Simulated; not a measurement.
# Ru2I6, r2SCAN: a self-consistent calculation at fixed positions

Program: an electronic-structure code (development build), plane waves with its own PAW datasets. The cell is a known structure type with other elements put in, at an estimated volume. It was generated, and needn't be a real material.

## Input

Lengths are in Å, energies in eV and positions fractional. Keys for the starting density, mixing and convergence are left out.

```yaml
crystal:
  lattice:
    - [7.01190435, 0.0, 0.0]
    - [-3.50595267, 6.07248799, 0.0]
    - [0.0, 0.0, 6.33260141]
  atoms:
    - { symbol: Ru, position: [0.0, 0.0, 0.0] }
    - { symbol: Ru, position: [0.0, 0.0, 0.5] }
    - { symbol: I, position: [0.3107, 0.3107, 0.25] }
    - { symbol: I, position: [0.0, 0.3107, 0.75] }
    - { symbol: I, position: [0.6893, 0.0, 0.25] }
    - { symbol: I, position: [0.6893, 0.6893, 0.75] }
    - { symbol: I, position: [0.0, 0.6893, 0.25] }
    - { symbol: I, position: [0.3107, 0.0, 0.75] }
kpoints:
  mp_grid: { grid: [3, 3, 3], shift: [0.0, 0.0, 0.5] }
magnetization:
  spin_polarized: false
scf:
  occupations: { method: gaussian, width: 0.0455 }
  lower_state_search: "off"
hamiltonian:
  pseudopotentials: { kind: paw }
  xc: r2scan
basis:
  ecutwfc: 500
```

## Result

- Free energy: -56950.6162 eV per cell, -7118.8270 eV per atom (its zero depends on the PAW datasets)
- Energy extrapolated to zero smearing: -56950.6094 eV per cell
- Valence electrons: 134
- k-points at the start of the run: 6
- Spin: not polarised

Electrons near each atom are the smooth valence density's integral over a sphere (radii in Å: Ru 1.40, I 1.40). The spheres may overlap, only waves up to 11 Å⁻¹ are summed, and the values aren't ionic charges.

| Atom | Electrons |
|---|---|
| Ru 1 | 15.06 |
| Ru 2 | 15.06 |
| I 3 | 15.11 |
| I 4 | 15.11 |
| I 5 | 15.11 |
| I 6 | 15.11 |
| I 7 | 15.11 |
| I 8 | 15.11 |

Long-wave Fourier components of the smooth valence density, as its integral over the cell times exp(-iG·r), in electrons:

| h k l | d, Å | Re | Im |
|---|---|---|---|
| 1 0 0 | 6.072 | 35.3 | 0.00 |
| 0 1 0 | 6.072 | 35.3 | 0.00 |
| 1 -1 0 | 6.072 | 35.3 | 0.00 |
| 2 -1 0 | 3.506 | -11.6 | 0.00 |
| 1 1 0 | 3.506 | -11.6 | 0.00 |
| 1 -2 0 | 3.506 | -11.6 | 0.00 |
| 0 0 2 | 3.166 | -43.4 | 0.00 |
| 2 -1 1 | 3.067 | -52.3 | 0.00 |
| 2 -1 -1 | 3.067 | 52.3 | 0.00 |
| 1 1 1 | 3.067 | 52.3 | 0.00 |
| 1 1 -1 | 3.067 | -52.3 | 0.00 |
| 1 -2 1 | 3.067 | 52.3 | 0.00 |
| 1 -2 -1 | 3.067 | -52.3 | 0.00 |
| 2 0 0 | 3.036 | 9.87 | 0.00 |

This state isn't known to be the ground state.
